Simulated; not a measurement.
# Li4Ge2Tb, r2SCAN +U: a self-consistent calculation at fixed positions

Program: an electronic-structure code (development build), plane waves with its own PAW datasets. The cell is a known structure type with other elements put in, at an estimated volume. It was generated, and needn't be a real material.

## Input

Lengths are in Å, energies in eV and positions fractional. Keys for the starting density, mixing and convergence are left out.

```yaml
crystal:
  lattice:
    - [4.97415433, 0.0, 0.0]
    - [-2.48707666, 4.30774479, 0.0]
    - [-2.48707666, 1.43591493, 6.38547953]
  atoms:
    - { symbol: Li, position: [0.787, 0.213, 0.361] }
    - { symbol: Li, position: [0.213, 0.787, 0.639] }
    - { symbol: Li, position: [0.927, 0.073, 0.781] }
    - { symbol: Li, position: [0.073, 0.927, 0.219] }
    - { symbol: Ge, position: [0.635, 0.365, 0.905] }
    - { symbol: Ge, position: [0.365, 0.635, 0.095] }
    - { symbol: Tb, position: [0.5, 0.5, 0.5], spin: 6.0 }
kpoints:
  mp_grid: { grid: [4, 4, 3], shift: [0.0, 0.0, 0.5] }
magnetization:
  spin_polarized: true
scf:
  occupations: { method: fermi_dirac }
hamiltonian:
  pseudopotentials: { kind: paw }
  xc: r2scan
  hubbard:
    projectors: all-electron-ortho-atomic
    sites: [{ species: Tb, l: f, u: 8.24, j: 0.84 }]
basis:
  ecutwfc: 500
```

## Result

- Free energy: -19382.3295 eV per cell, -2768.9042 eV per atom (its zero depends on the PAW datasets)
- Energy extrapolated to zero smearing: -19382.2656 eV per cell
- Valence electrons: 59
- k-points at the start of the run: 17
- Spin: collinear
- Total spin moment of the cell: about 7.1 μB

Electrons near each atom are the smooth valence density's integral over a sphere (radii in Å: Li 1.40, Ge 1.40, Tb 1.40). The spheres may overlap, only waves up to 11 Å⁻¹ are summed, and the values aren't ionic charges. The spin moments are the program's own, from other spheres that don't overlap.

| Atom | Electrons | Spin moment, μB |
|---|---|---|
| Li 1 | 2.65 | 0.04 |
| Li 2 | 2.65 | 0.04 |
| Li 3 | 2.54 | 0.02 |
| Li 4 | 2.54 | 0.02 |
| Ge 5 | 12.78 | 0.04 |
| Ge 6 | 12.78 | 0.04 |
| Tb 7 | 16.92 | 6.19 |

Eigenvalues of the Hubbard occupation matrices (spin up; spin down):

- Tb 7 4f: 1.00 1.00 1.00 1.00 1.00 1.00 1.00; 0.00 0.00 0.00 0.00 0.00 0.00 1.00

Long-wave Fourier components of the smooth valence density, as its integral over the cell times exp(-iG·r), in electrons:

| h k l | d, Å | Re | Im |
|---|---|---|---|
| 0 0 1 | 6.386 | 2.06 | 0.00 |
| 1 0 0 | 4.203 | -24.3 | 0.00 |
| 0 1 0 | 4.203 | -24.3 | 0.00 |
| 1 -1 -1 | 4.203 | -24.3 | 0.00 |
| 1 0 -1 | 3.929 | 9.65 | 0.00 |
| 1 -1 0 | 3.929 | 9.65 | 0.00 |
| 0 1 1 | 3.929 | 9.65 | 0.00 |
| 0 1 -1 | 3.203 | -6.26 | 0.00 |
| 1 0 1 | 3.203 | -6.26 | 0.00 |
| 1 -1 -2 | 3.203 | -6.26 | 0.00 |
| 0 0 2 | 3.193 | 14.9 | 0.00 |
| 0 1 2 | 2.863 | -1.60 | 0.00 |
| 1 0 -2 | 2.863 | -1.60 | 0.00 |
| 1 -1 1 | 2.863 | -1.60 | 0.00 |

This state isn't known to be the ground state. An open f shell has many self-consistent states, and a run often ends in a higher one.
